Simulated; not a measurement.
# C6N8, r2SCAN: a self-consistent calculation at fixed positions

Program: an electronic-structure code (development build), plane waves with its own PAW datasets. The cell matches entry 1534042 of the Crystallography Open Database, at 0.980 times its volume per atom.

## Input

Lengths are in Å, energies in eV and positions fractional. Keys for the starting density, mixing and convergence are left out.

```yaml
crystal:
  lattice:
    - [0.0, 3.36811269, 3.36811269]
    - [3.36811269, 0.0, 3.36811269]
    - [3.36811269, 3.36811269, 0.0]
  atoms:
    - { symbol: C, position: [0.625, 0.625, 0.625] }
    - { symbol: C, position: [0.125, 0.625, 0.625] }
    - { symbol: C, position: [0.625, 0.625, 0.125] }
    - { symbol: C, position: [0.625, 0.125, 0.625] }
    - { symbol: "N", position: [0.3808, 0.3808, 0.3808] }
    - { symbol: "N", position: [0.3924, 0.8692, 0.8692] }
    - { symbol: "N", position: [0.3808, 0.3808, 0.8576] }
    - { symbol: "N", position: [0.8692, 0.3924, 0.8692] }
    - { symbol: "N", position: [0.8576, 0.3808, 0.3808] }
    - { symbol: "N", position: [0.8692, 0.8692, 0.8692] }
    - { symbol: "N", position: [0.3808, 0.8576, 0.3808] }
    - { symbol: "N", position: [0.8692, 0.8692, 0.3924] }
    - { symbol: C, position: [0.0, 0.0, 0.0] }
    - { symbol: C, position: [0.25, 0.25, 0.25] }
kpoints:
  mp_grid: { grid: [5, 5, 5], shift: [0.0, 0.0, 0.0] }
magnetization:
  spin_polarized: false
scf:
  occupations: { method: fermi_dirac }
  lower_state_search: "off"
hamiltonian:
  pseudopotentials: { kind: paw }
  xc: r2scan
basis:
  ecutwfc: 500
```

## Result

- Free energy: -4563.5001 eV per cell, -325.9643 eV per atom (its zero depends on the PAW datasets)
- Energy extrapolated to zero smearing: -4563.4996 eV per cell
- Valence electrons: 64
- k-points at the start of the run: 10
- Spin: not polarised

Electrons near each atom are the smooth valence density's integral over a sphere (radii in Å: C 1.06, N 1.02). The spheres may overlap, only waves up to 11 Å⁻¹ are summed, and the values aren't ionic charges.

| Atom | Electrons |
|---|---|
| C 1 | 4.45 |
| C 2 | 4.45 |
| C 3 | 4.45 |
| C 4 | 4.45 |
| N 5 | 5.40 |
| N 6 | 5.40 |
| N 7 | 5.40 |
| N 8 | 5.40 |
| N 9 | 5.40 |
| N 10 | 5.40 |
| N 11 | 5.40 |
| N 12 | 5.40 |
| C 13 | 4.55 |
| C 14 | 4.55 |

Long-wave Fourier components of the smooth valence density, as its integral over the cell times exp(-iG·r), in electrons:

| h k l | d, Å | Re | Im |
|---|---|---|---|
| 0 0 1 | 3.889 | -2.41 | 2.41 |
| 0 1 0 | 3.889 | -2.41 | 2.41 |
| 1 0 0 | 3.889 | -2.41 | 2.41 |
| 1 1 1 | 3.889 | -2.41 | -2.41 |
| 1 1 2 | 2.382 | 3.08 | 0.00 |
| 1 2 1 | 2.382 | 3.08 | 0.00 |
| 1 -1 0 | 2.382 | 3.08 | 0.00 |
| 2 1 1 | 2.382 | 3.08 | 0.00 |
| 0 1 -1 | 2.382 | 3.08 | 0.00 |
| 1 0 -1 | 2.382 | 3.08 | 0.00 |
| 0 2 1 | 2.031 | 2.65 | 2.65 |
| 1 1 -1 | 2.031 | 2.65 | -2.65 |
| 1 2 0 | 2.031 | 2.65 | 2.65 |
| 1 2 2 | 2.031 | 2.65 | -2.65 |

This state isn't known to be the ground state.
